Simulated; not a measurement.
# N2Mo2I2, PBE: a self-consistent calculation at fixed positions

Program: an electronic-structure code (development build), plane waves with its own PAW datasets. The cell is a known structure type with other elements put in, at an estimated volume. It was generated, and needn't be a real material.

## Input

Lengths are in Å, energies in eV and positions fractional. Keys for the starting density, mixing and convergence are left out.

```yaml
crystal:
  lattice:
    - [3.933966, 0.0, 0.0]
    - [0.0, 3.508726, 0.0]
    - [0.0, 0.0, 8.939016]
  atoms:
    - { symbol: "N", position: [0.0, 0.0, 0.97] }
    - { symbol: "N", position: [0.5, 0.5, 0.03] }
    - { symbol: Mo, position: [0.0, 0.5, 0.08], spin: 2, spin_axis: [-0.9428, 0.30298, 0.13906] }
    - { symbol: Mo, position: [0.5, 0.0, 0.92], spin: 2, spin_axis: [0.7572, -0.42153, -0.49896] }
    - { symbol: I, position: [0.0, 0.0, 0.315] }
    - { symbol: I, position: [0.5, 0.5, 0.685] }
kpoints:
  mp_grid: { grid: [5, 5, 2], shift: [0.5, 0.5, 0.5] }
magnetization:
  noncollinear: true
  spin_orbit: false
scf:
  occupations: { method: fermi_dirac }
hamiltonian:
  pseudopotentials: { kind: paw }
  xc: pbe
basis:
  ecutwfc: 420
```

## Result

- Free energy: -25705.8991 eV per cell, -4284.3165 eV per atom (its zero depends on the PAW datasets)
- Energy extrapolated to zero smearing: -25705.8155 eV per cell
- Valence electrons: 72
- k-points at the start of the run: 9
- Spin: spinor wavefunctions, with every site's spin moment under 0.01 μB

Electrons near each atom are the smooth valence density's integral over a sphere (radii in Å: N 1.02, Mo 1.40, I 1.40). The spheres may overlap, only waves up to 11 Å⁻¹ are summed, and the values aren't ionic charges.

| Atom | Electrons |
|---|---|
| N 1 | 5.15 |
| N 2 | 5.15 |
| Mo 3 | 13.25 |
| Mo 4 | 13.25 |
| I 5 | 15.17 |
| I 6 | 15.17 |

Long-wave Fourier components of the smooth valence density, as its integral over the cell times exp(-iG·r), in electrons:

| h k l | d, Å | Re | Im |
|---|---|---|---|
| 0 0 1 | 8.939 | 19.4 | 0.00 |
| 0 0 2 | 4.470 | 0.90 | 0.00 |
| 1 0 1 | 3.601 | 0.00 | -28.5 |
| 1 0 -1 | 3.601 | 0.00 | 28.5 |
| 0 1 1 | 3.266 | 0.00 | -10.5 |
| 0 1 -1 | 3.266 | 0.00 | 10.5 |
| 0 0 3 | 2.980 | 25.6 | 0.00 |
| 1 0 2 | 2.953 | 0.00 | 4.21 |
| 1 0 -2 | 2.953 | 0.00 | -4.21 |
| 0 1 2 | 2.760 | 0.00 | 27.9 |
| 0 1 -2 | 2.760 | 0.00 | -27.9 |
| 1 1 0 | 2.619 | 10.6 | 0.00 |
| 1 -1 0 | 2.619 | 10.6 | 0.00 |
| 1 1 1 | 2.513 | -12.0 | 0.00 |

This state isn't known to be the ground state.
